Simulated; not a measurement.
# O6CdV2, RPBE +U: a self-consistent calculation at fixed positions

Program: an electronic-structure code (development build), plane waves with its own PAW datasets. The cell matches entry 1527174 of the Crystallography Open Database, at 1.036 times its volume per atom.

## Input

Lengths are in Å, energies in eV and positions fractional. Keys for the starting density, mixing and convergence are left out.

```yaml
crystal:
  lattice:
    - [0.0, 3.610001, 0.0]
    - [4.734585, -1.805, 0.0]
    - [2.64553, 0.0, -6.547922]
  atoms:
    - { symbol: O, position: [0.306, 0.612, 0.5623] }
    - { symbol: O, position: [0.694, 0.388, 0.4377] }
    - { symbol: Cd, position: [0.0, 0.0, 0.0] }
    - { symbol: V, position: [0.188, 0.376, 0.3603] }
    - { symbol: V, position: [0.812, 0.624, 0.6397] }
    - { symbol: O, position: [0.331, 0.662, 0.1265] }
    - { symbol: O, position: [0.669, 0.338, 0.8735] }
    - { symbol: O, position: [0.027, 0.054, 0.3024] }
    - { symbol: O, position: [0.973, 0.946, 0.6976] }
kpoints:
  mp_grid: { grid: [5, 4, 3], shift: [0.5, 0.0, 0.0] }
magnetization:
  spin_polarized: true
scf:
  occupations: { method: fermi_dirac }
hamiltonian:
  pseudopotentials: { kind: paw }
  xc: rpbe
  hubbard:
    projectors: all-electron-ortho-atomic
    sites: [{ species: V, l: d, u_eff: 6.53 }, { species: O, l: p, u_eff: 0.0 }]
    v: [{ species: [V, O], l: [d, p], v: 0.92, r_cut: 2.038 }]
basis:
  ecutwfc: 420
```

## Result

- Free energy: -17504.6276 eV per cell, -1944.9586 eV per atom (its zero depends on the PAW datasets)
- Energy extrapolated to zero smearing: -17504.6276 eV per cell
- Valence electrons: 82
- k-points at the start of the run: 31
- Spin: collinear, with every site's spin moment under 0.01 μB

Electrons near each atom are the smooth valence density's integral over a sphere (radii in Å: O 0.95, Cd 1.40, V 1.40). The spheres may overlap, only waves up to 11 Å⁻¹ are summed, and the values aren't ionic charges.

| Atom | Electrons |
|---|---|
| O 1 | 5.77 |
| O 2 | 5.77 |
| Cd 3 | 18.59 |
| V 4 | 13.88 |
| V 5 | 13.88 |
| O 6 | 5.70 |
| O 7 | 5.70 |
| O 8 | 5.69 |
| O 9 | 5.69 |

Long-wave Fourier components of the smooth valence density, as its integral over the cell times exp(-iG·r), in electrons:

| h k l | d, Å | Re | Im |
|---|---|---|---|
| 0 0 1 | 6.548 | -2.78 | 0.00 |
| 0 1 1 | 4.511 | 15.3 | 0.00 |
| 0 1 0 | 4.390 | -1.65 | 0.00 |
| 1 0 0 | 3.339 | 22.3 | 0.00 |
| 1 -1 0 | 3.339 | 22.3 | 0.00 |
| 0 1 2 | 3.278 | 30.5 | 0.00 |
| 0 0 2 | 3.274 | 9.96 | 0.00 |
| 1 0 1 | 3.162 | -9.15 | 0.00 |
| 1 -1 -1 | 3.162 | -9.15 | 0.00 |
| 0 1 -1 | 3.142 | 30.3 | 0.00 |
| 1 0 -1 | 2.817 | 21.0 | 0.00 |
| 1 -1 1 | 2.817 | 21.0 | 0.00 |
| 1 0 2 | 2.524 | 4.46 | 0.00 |
| 1 -1 -2 | 2.524 | 4.46 | 0.00 |

This state isn't known to be the ground state.
